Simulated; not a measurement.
# V4O8, PBE: a self-consistent calculation at fixed positions

Program: an electronic-structure code (development build), plane waves with its own PAW datasets. The cell is a slab in vacuum. It was generated, and needn't be a real material.

## Input

Lengths are in Å, energies in eV and positions fractional. Keys for the starting density, mixing and convergence are left out.

```yaml
crystal:
  lattice:
    - [6.613261, 0.0, 0.0]
    - [0.017897, 2.961389, 0.0]
    - [0.0, 0.0, 14.602091]
  atoms:
    - { symbol: V, position: [0.621177, 0.01962, 0.174133] }
    - { symbol: V, position: [0.135658, 0.088402, 0.408323] }
    - { symbol: O, position: [0.125638, 0.474202, 0.04492] }
    - { symbol: O, position: [0.619879, 0.554406, 0.25901] }
    - { symbol: O, position: [0.647036, 0.485053, 0.076417] }
    - { symbol: O, position: [0.171027, 0.602467, 0.301817] }
    - { symbol: O, position: [0.304639, 0.072305, 0.161993] }
    - { symbol: O, position: [0.876377, 0.076417, 0.403548] }
    - { symbol: O, position: [0.924851, 0.043364, 0.186615] }
    - { symbol: O, position: [0.448247, 0.109246, 0.418201] }
    - { symbol: V, position: [0.126748, 0.533111, 0.171526] }
    - { symbol: V, position: [0.612547, 0.607001, 0.398702] }
kpoints:
  mp_grid: { grid: [3, 6, 1], shift: [0.5, 0.0, 0.0] }
magnetization:
  spin_polarized: false
scf:
  occupations: { method: fermi_dirac }
  lower_state_search: "off"
hamiltonian:
  pseudopotentials: { kind: paw }
  xc: pbe
basis:
  ecutwfc: 420
```

## Result

- Free energy: -16188.4602 eV per cell, -1349.0383 eV per atom (its zero depends on the PAW datasets)
- Energy extrapolated to zero smearing: -16188.2536 eV per cell
- Valence electrons: 100
- k-points at the start of the run: 10
- Spin: not polarised

Electrons near each atom are the smooth valence density's integral over a sphere (radii in Å: V 1.40, O 0.95). The spheres may overlap, only waves up to 11 Å⁻¹ are summed, and the values aren't ionic charges.

| Atom | Electrons |
|---|---|
| V 1 | 12.70 |
| V 2 | 12.66 |
| O 3 | 5.36 |
| O 4 | 5.69 |
| O 5 | 5.42 |
| O 6 | 5.58 |
| O 7 | 5.70 |
| O 8 | 5.67 |
| O 9 | 5.64 |
| O 10 | 5.75 |
| V 11 | 13.37 |
| V 12 | 12.60 |

Long-wave Fourier components of the smooth valence density, as its integral over the cell times exp(-iG·r), in electrons:

| h k l | d, Å | Re | Im |
|---|---|---|---|
| 0 0 1 | 14.602 | -4.65 | -69.5 |
| 0 0 2 | 7.301 | -8.77 | 0.30 |
| 1 0 0 | 6.613 | -0.40 | -2.73 |
| 1 0 1 | 6.024 | 1.95 | -0.33 |
| 1 0 -1 | 6.024 | 4.28 | -1.57 |
| 1 0 2 | 4.901 | -0.32 | -2.95 |
| 1 0 -2 | 4.901 | 0.63 | 1.15 |
| 0 0 3 | 4.867 | -14.9 | -28.0 |
| 1 0 3 | 3.920 | -0.01 | 1.12 |
| 1 0 -3 | 3.920 | 1.27 | -1.70 |
| 0 0 4 | 3.651 | -23.1 | 30.8 |
| 2 0 0 | 3.307 | -0.11 | -37.8 |
| 2 0 1 | 3.225 | -31.0 | -3.11 |
| 2 0 -1 | 3.225 | 21.8 | -5.05 |

This state isn't known to be the ground state.
